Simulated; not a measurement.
# BiKF6Cs2, r2SCAN: a self-consistent calculation at fixed positions

Program: an electronic-structure code (development build), plane waves with its own PAW datasets. The cell is disordered. It was generated, and needn't be a real material.

## Input

Lengths are in Å, energies in eV and positions fractional. Keys for the starting density, mixing and convergence are left out.

```yaml
crystal:
  lattice:
    - [5.173602, -0.23588, -0.690567]
    - [1.234196, 5.910258, 0.371848]
    - [0.744678, 0.707381, 7.686113]
  atoms:
    - { symbol: Bi, position: [0.855891, 0.356163, 0.536583] }
    - { symbol: K, position: [0.952724, 0.792162, 0.839196] }
    - { symbol: F, position: [0.508465, 0.697811, 0.058796] }
    - { symbol: F, position: [0.998967, 0.46821, 0.197583] }
    - { symbol: F, position: [0.499776, 0.629107, 0.574109] }
    - { symbol: F, position: [0.282725, 0.236832, 0.223209] }
    - { symbol: F, position: [0.572475, 0.437752, 0.226271] }
    - { symbol: F, position: [0.268463, 0.611478, 0.235067] }
    - { symbol: Cs, position: [0.391572, 0.248643, 0.844895] }
    - { symbol: Cs, position: [0.79849, 0.913928, 0.303893] }
kpoints:
  mp_grid: { grid: [4, 3, 3], shift: [0.0, 0.0, 0.5] }
magnetization:
  spin_polarized: false
scf:
  occupations: { method: fermi_dirac }
  lower_state_search: "off"
hamiltonian:
  pseudopotentials: { kind: paw }
  xc: r2scan
basis:
  ecutwfc: 500
```

## Result

- Free energy: -30175.2094 eV per cell, -3017.5209 eV per atom (its zero depends on the PAW datasets)
- Energy extrapolated to zero smearing: -30175.0844 eV per cell
- Valence electrons: 84
- k-points at the start of the run: 19
- Spin: not polarised

Electrons near each atom are the smooth valence density's integral over a sphere (radii in Å: Bi 1.40, K 1.40, F 0.96, Cs 1.40). The spheres may overlap, only waves up to 11 Å⁻¹ are summed, and the values aren't ionic charges.

| Atom | Electrons |
|---|---|
| Bi 1 | 12.64 |
| K 2 | 7.79 |
| F 3 | 6.64 |
| F 4 | 6.55 |
| F 5 | 6.64 |
| F 6 | 6.62 |
| F 7 | 6.54 |
| F 8 | 6.55 |
| Cs 9 | 6.68 |
| Cs 10 | 6.70 |

Long-wave Fourier components of the smooth valence density, as the integral over the cell of the density times exp(-iG·r), in electrons:

| h k l | d, Å | Re | Im |
|---|---|---|---|
| 0 0 1 | 7.625 | -1.83 | -17.5 |
| 0 1 0 | 5.886 | -23.9 | -0.59 |
| 1 0 0 | 5.154 | -3.60 | 3.49 |
| 0 1 1 | 5.120 | 3.27 | 18.3 |
| 1 0 -1 | 4.410 | 0.40 | -14.6 |
| 0 1 -1 | 4.304 | 7.01 | -2.44 |
| 1 1 0 | 4.225 | 2.27 | -2.32 |
| 1 0 1 | 4.143 | -11.0 | -7.98 |
| 1 1 1 | 3.815 | -6.12 | 12.7 |
| 0 0 2 | 3.812 | -12.9 | -9.86 |
| 1 -1 0 | 3.604 | 6.07 | 4.50 |
| 1 1 -1 | 3.587 | -8.48 | 8.76 |
| 0 1 2 | 3.496 | -0.11 | 19.2 |
| 1 -1 -1 | 3.474 | 0.12 | -4.08 |

This state isn't known to be the ground state.
